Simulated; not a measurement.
# Sm2Sb2O8, r2SCAN: a self-consistent calculation at fixed positions

Program: an electronic-structure code (development build), plane waves with its own PAW datasets. The cell is a known structure type with other elements put in, at an estimated volume. It was generated, and needn't be a real material.

## Input

Lengths are in Å, energies in eV and positions fractional. Keys for the starting density, mixing and convergence are left out.

```yaml
crystal:
  lattice:
    - [-3.67219248, 3.67219248, 3.26880815]
    - [3.67219248, -3.67219248, 3.26880815]
    - [3.67219248, 3.67219248, -3.26880815]
  atoms:
    - { symbol: Sm, position: [0.875, 0.125, 0.75] }
    - { symbol: Sm, position: [0.125, 0.875, 0.25] }
    - { symbol: Sb, position: [0.625, 0.375, 0.25] }
    - { symbol: Sb, position: [0.375, 0.625, 0.75] }
    - { symbol: O, position: [0.27532, 0.20504, 0.07028] }
    - { symbol: O, position: [0.20504, 0.63476, 0.92972] }
    - { symbol: O, position: [0.63476, 0.20504, 0.42972] }
    - { symbol: O, position: [0.20504, 0.27532, 0.57028] }
    - { symbol: O, position: [0.72468, 0.79496, 0.92972] }
    - { symbol: O, position: [0.79496, 0.72468, 0.42972] }
    - { symbol: O, position: [0.36524, 0.79496, 0.57028] }
    - { symbol: O, position: [0.79496, 0.36524, 0.07028] }
kpoints:
  mp_grid: { grid: [4, 4, 4], shift: [0.5, 0.5, 0.5] }
magnetization:
  spin_polarized: false
scf:
  occupations: { method: fermi_dirac, width: 0.0971 }
  lower_state_search: standard
hamiltonian:
  pseudopotentials: { kind: paw }
  xc: r2scan
basis:
  ecutwfc: 500
```

## Result

- Free energy: -34056.0348 eV per cell, -2838.0029 eV per atom (its zero depends on the PAW datasets)
- Energy extrapolated to zero smearing: -34055.7794 eV per cell
- Valence electrons: 110
- k-points at the start of the run: 32 (the crystal's symmetry wasn't imposed)
- Spin: not polarised

Electrons near each atom are the smooth valence density's integral over a sphere (radii in Å: Sm 1.40, Sb 1.40, O 0.95). The spheres may overlap, only waves up to 11 Å⁻¹ are summed, and the values aren't ionic charges.

| Atom | Electrons |
|---|---|
| Sm 1 | 13.50 |
| Sm 2 | 13.50 |
| Sb 3 | 15.72 |
| Sb 4 | 15.72 |
| O 5 | 5.91 |
| O 6 | 5.91 |
| O 7 | 5.91 |
| O 8 | 5.91 |
| O 9 | 5.91 |
| O 10 | 5.91 |
| O 11 | 5.91 |
| O 12 | 5.91 |

Long-wave Fourier components of the smooth valence density, as its integral over the cell times exp(-iG·r), in electrons:

| h k l | d, Å | Re | Im |
|---|---|---|---|
| 0 1 0 | 4.883 | -2.24 | 0.00 |
| 0 1 -1 | 4.883 | 2.24 | 0.00 |
| 1 0 0 | 4.883 | -2.24 | 0.00 |
| 1 0 -1 | 4.883 | -2.24 | 0.00 |
| 1 -1 1 | 3.672 | -47.6 | 0.01 |
| 1 -1 -1 | 3.672 | 47.6 | 0.00 |
| 0 1 1 | 2.935 | -10.9 | 0.00 |
| 0 1 -2 | 2.935 | 10.9 | 0.00 |
| 1 0 1 | 2.935 | 10.9 | 0.00 |
| 1 0 -2 | 2.935 | 10.9 | 0.00 |
| 1 -2 0 | 2.935 | 10.9 | 0.00 |
| 1 -2 1 | 2.935 | 10.9 | 0.00 |
| 2 -1 0 | 2.935 | 10.9 | 0.00 |
| 2 -1 -1 | 2.935 | -10.9 | 0.00 |

This state isn't known to be the ground state.
